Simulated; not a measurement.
# Cu2Sc2O4, LDA with spin-orbit coupling: a self-consistent calculation at fixed positions

Program: an electronic-structure code (development build), plane waves with its own PAW datasets. The cell matches entry 4000167 of the Crystallography Open Database, at 0.963 times its volume per atom.

## Input

Lengths are in Å, energies in eV and positions fractional. Keys for the starting density, mixing and convergence are left out.

```yaml
crystal:
  lattice:
    - [3.20115588, 0.0, 0.0]
    - [-1.60057794, 2.77228472, 0.0]
    - [0.0, 0.0, 11.28629104]
  atoms:
    - { symbol: Cu, position: [0.3333, 0.6667, 0.25], spin: 1, spin_axis: [0.0, 0.0, 1.0] }
    - { symbol: Cu, position: [0.6666, 0.3333, 0.75], spin: 1, spin_axis: [0.0, 0.0, 1.0] }
    - { symbol: Sc, position: [0.0, 0.0, 0.0] }
    - { symbol: Sc, position: [0.0, 0.0, 0.5] }
    - { symbol: O, position: [0.3333, 0.6667, 0.08994] }
    - { symbol: O, position: [0.6666, 0.3333, 0.58994] }
    - { symbol: O, position: [0.3333, 0.6667, 0.41006] }
    - { symbol: O, position: [0.6667, 0.3334, 0.91006] }
kpoints:
  mp_grid: { grid: [6, 6, 2], shift: [0.0, 0.0, 0.0] }
magnetization:
  noncollinear: true
  spin_orbit: true
scf:
  occupations: { method: gaussian, width: 0.0334 }
hamiltonian:
  pseudopotentials: { kind: paw_fr }
  xc: lda
basis:
  ecutwfc: 420
```

## Result

- Free energy: -19520.6815 eV per cell, -2440.0852 eV per atom (its zero depends on the PAW datasets)
- Energy extrapolated to zero smearing: -19520.6815 eV per cell
- Valence electrons: 84
- k-points at the start of the run: 72
- Spin: spinor wavefunctions, with every site's spin moment under 0.01 μB

Electrons near each atom are the smooth valence density's integral over a sphere (radii in Å: Cu 1.40, Sc 1.40, O 0.95). The spheres may overlap, only waves up to 11 Å⁻¹ are summed, and the values aren't ionic charges.

| Atom | Electrons |
|---|---|
| Cu 1 | 19.15 |
| Cu 2 | 19.15 |
| Sc 3 | 10.07 |
| Sc 4 | 10.07 |
| O 5 | 5.77 |
| O 6 | 5.76 |
| O 7 | 5.76 |
| O 8 | 5.77 |

Long-wave Fourier components of the smooth valence density, as its integral over the cell times exp(-iG·r), in electrons:

| h k l | d, Å | Re | Im |
|---|---|---|---|
| 0 0 2 | 5.643 | -7.25 | 0.00 |
| 0 0 4 | 2.822 | 29.5 | 0.00 |
| 0 1 0 | 2.772 | -10.8 | 0.00 |
| 1 0 0 | 2.772 | -10.8 | -0.01 |
| 1 -1 0 | 2.772 | -10.8 | -0.01 |
| 0 1 1 | 2.692 | 31.5 | 0.00 |
| 0 1 -1 | 2.692 | -31.5 | 0.00 |
| 1 0 1 | 2.692 | -31.5 | -0.01 |
| 1 0 -1 | 2.692 | 31.5 | 0.01 |
| 1 -1 1 | 2.692 | 31.5 | 0.01 |
| 1 -1 -1 | 2.692 | -31.5 | -0.01 |
| 0 1 2 | 2.488 | 20.4 | 0.00 |
| 0 1 -2 | 2.488 | 20.4 | 0.00 |
| 1 0 2 | 2.488 | 20.5 | 0.01 |

This state isn't known to be the ground state.
